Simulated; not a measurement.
# N4Be4Ca2, PBE: a self-consistent calculation at fixed positions

Program: an electronic-structure code (development build), plane waves with its own PAW datasets. The cell is strained, with displaced atoms. It was generated, and needn't be a real material.

## Input

Lengths are in Å, energies in eV and positions fractional. Keys for the starting density, mixing and convergence are left out.

```yaml
crystal:
  lattice:
    - [-2.742194, 2.80165, 3.484809]
    - [2.718887, -2.825735, 3.485436]
    - [2.736396, 2.819936, -3.504278]
  atoms:
    - { symbol: "N", position: [0.363597, 0.826928, 0.193696] }
    - { symbol: "N", position: [0.817818, 0.67517, 0.457984] }
    - { symbol: "N", position: [0.685084, 0.169526, 0.82152] }
    - { symbol: "N", position: [0.13309, 0.318582, 0.470315] }
    - { symbol: Be, position: [0.88343, 0.380126, 0.257044] }
    - { symbol: Be, position: [0.408708, 0.126385, 0.504361] }
    - { symbol: Be, position: [0.099925, 0.577795, 0.699775] }
    - { symbol: Be, position: [0.595664, 0.88849, 0.48237] }
    - { symbol: Ca, position: [0.212753, 0.237149, 0.963259] }
    - { symbol: Ca, position: [0.709381, 0.766094, 0.98431] }
kpoints:
  mp_grid: { grid: [4, 4, 5], shift: [0.5, 0.5, 0.5] }
magnetization:
  spin_polarized: false
scf:
  occupations: { method: fermi_dirac }
  lower_state_search: "off"
hamiltonian:
  pseudopotentials: { kind: paw }
  xc: pbe
basis:
  ecutwfc: 420
```

## Result

- Free energy: -5547.8701 eV per cell, -554.7870 eV per atom (its zero depends on the PAW datasets)
- Energy extrapolated to zero smearing: -5547.8701 eV per cell
- Valence electrons: 48
- k-points at the start of the run: 40
- Spin: not polarised

Electrons near each atom are the smooth valence density's integral over a sphere (radii in Å: N 1.02, Be 1.31, Ca 1.40). The spheres may overlap, only waves up to 11 Å⁻¹ are summed, and the values aren't ionic charges.

| Atom | Electrons |
|---|---|
| N 1 | 5.21 |
| N 2 | 4.98 |
| N 3 | 5.16 |
| N 4 | 5.19 |
| Be 5 | 4.41 |
| Be 6 | 4.06 |
| Be 7 | 3.81 |
| Be 8 | 5.50 |
| Ca 9 | 8.54 |
| Ca 10 | 8.54 |

Long-wave Fourier components of the smooth valence density, as the integral over the cell of the density times exp(-iG·r), in electrons:

| h k l | d, Å | Re | Im |
|---|---|---|---|
| 0 1 -1 | 4.391 | -1.88 | -1.02 |
| 1 0 0 | 4.361 | -0.13 | 1.58 |
| 1 0 -1 | 4.310 | -1.11 | -0.25 |
| 0 1 0 | 4.282 | 1.53 | -0.28 |
| 1 -1 0 | 3.919 | 6.81 | 5.56 |
| 0 0 1 | 3.911 | 6.29 | 0.02 |
| 1 1 -1 | 3.485 | 6.36 | -2.13 |
| 1 -1 1 | 2.811 | 4.67 | 3.53 |
| 1 -1 -1 | 2.728 | 4.63 | 1.35 |
| 1 1 -2 | 2.614 | -15.0 | 2.66 |
| 2 0 -1 | 2.604 | -14.3 | -1.19 |
| 0 2 -1 | 2.604 | -12.9 | 0.48 |
| 1 1 0 | 2.589 | -13.6 | -3.82 |
| 0 1 -2 | 2.357 | -6.80 | 0.23 |

This state isn't known to be the ground state.
